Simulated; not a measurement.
# PrBNb3, r2SCAN: a self-consistent calculation at fixed positions

Program: an electronic-structure code (development build), plane waves with its own PAW datasets. The cell is a known structure type with other elements put in, then strained and with its atoms displaced. It was generated, and needn't be a real material.

## Input

Lengths are in Å, energies in eV and positions fractional. Keys for the starting density, mixing and convergence are left out.

```yaml
crystal:
  lattice:
    - [4.379354, -0.025245, 0.020167]
    - [-0.025245, 4.261956, -0.014226]
    - [0.020167, -0.014226, 4.303053]
  atoms:
    - { symbol: Pr, position: [0.987551, 0.021818, 0.986726] }
    - { symbol: B, position: [0.482229, 0.503073, 0.519408] }
    - { symbol: Nb, position: [0.965423, 0.485197, 0.532541] }
    - { symbol: Nb, position: [0.462273, 0.988066, 0.505472] }
    - { symbol: Nb, position: [0.529791, 0.493952, 0.005411] }
kpoints:
  mp_grid: { grid: [4, 4, 4], shift: [0.5, 0.5, 0.0] }
magnetization:
  spin_polarized: true
scf:
  occupations: { method: fermi_dirac }
hamiltonian:
  pseudopotentials: { kind: paw }
  xc: r2scan
basis:
  ecutwfc: 500
```

## Result

- Free energy: -20793.6331 eV per cell, -4158.7266 eV per atom (its zero depends on the PAW datasets)
- Energy extrapolated to zero smearing: -20793.5263 eV per cell
- Valence electrons: 55
- k-points at the start of the run: 32
- Spin: collinear
- Total spin moment of the cell: about 3.0 μB

Electrons near each atom are the smooth valence density's integral over a sphere (radii in Å: Pr 1.40, B 1.15, Nb 1.40). The spheres may overlap, only waves up to 11 Å⁻¹ are summed, and the values aren't ionic charges. The spin moments are the program's own, from other spheres that don't overlap.

| Atom | Electrons | Spin moment, μB |
|---|---|---|
| Pr 1 | 10.90 | 1.97 |
| B 2 | 3.63 | 0.00 |
| Nb 3 | 11.72 | 0.11 |
| Nb 4 | 11.72 | 0.12 |
| Nb 5 | 11.73 | 0.10 |

Long-wave Fourier components of the smooth valence density, as its integral over the cell times exp(-iG·r), in electrons:

| h k l | d, Å | Re | Im |
|---|---|---|---|
| 1 0 0 | 4.379 | -2.87 | 2.04 |
| 0 0 1 | 4.303 | -2.88 | 2.88 |
| 0 1 0 | 4.262 | -3.12 | -1.61 |
| 1 0 1 | 3.083 | 0.35 | 3.79 |
| 1 -1 0 | 3.072 | 0.22 | -2.11 |
| 1 0 -1 | 3.055 | 0.81 | 0.41 |
| 0 1 -1 | 3.038 | -0.01 | -0.33 |
| 1 1 0 | 3.037 | 0.96 | -5.49 |
| 0 1 1 | 3.018 | 0.30 | -1.61 |
| 1 -1 1 | 2.514 | 18.9 | 0.07 |
| 1 -1 -1 | 2.487 | 18.5 | 1.99 |
| 1 1 1 | 2.483 | 18.6 | 1.18 |
| 1 1 -1 | 2.479 | 17.8 | 2.99 |
| 2 0 0 | 2.189 | 15.6 | 2.87 |

This state isn't known to be the ground state. An open f shell has many self-consistent states, and a run often ends in a higher one.
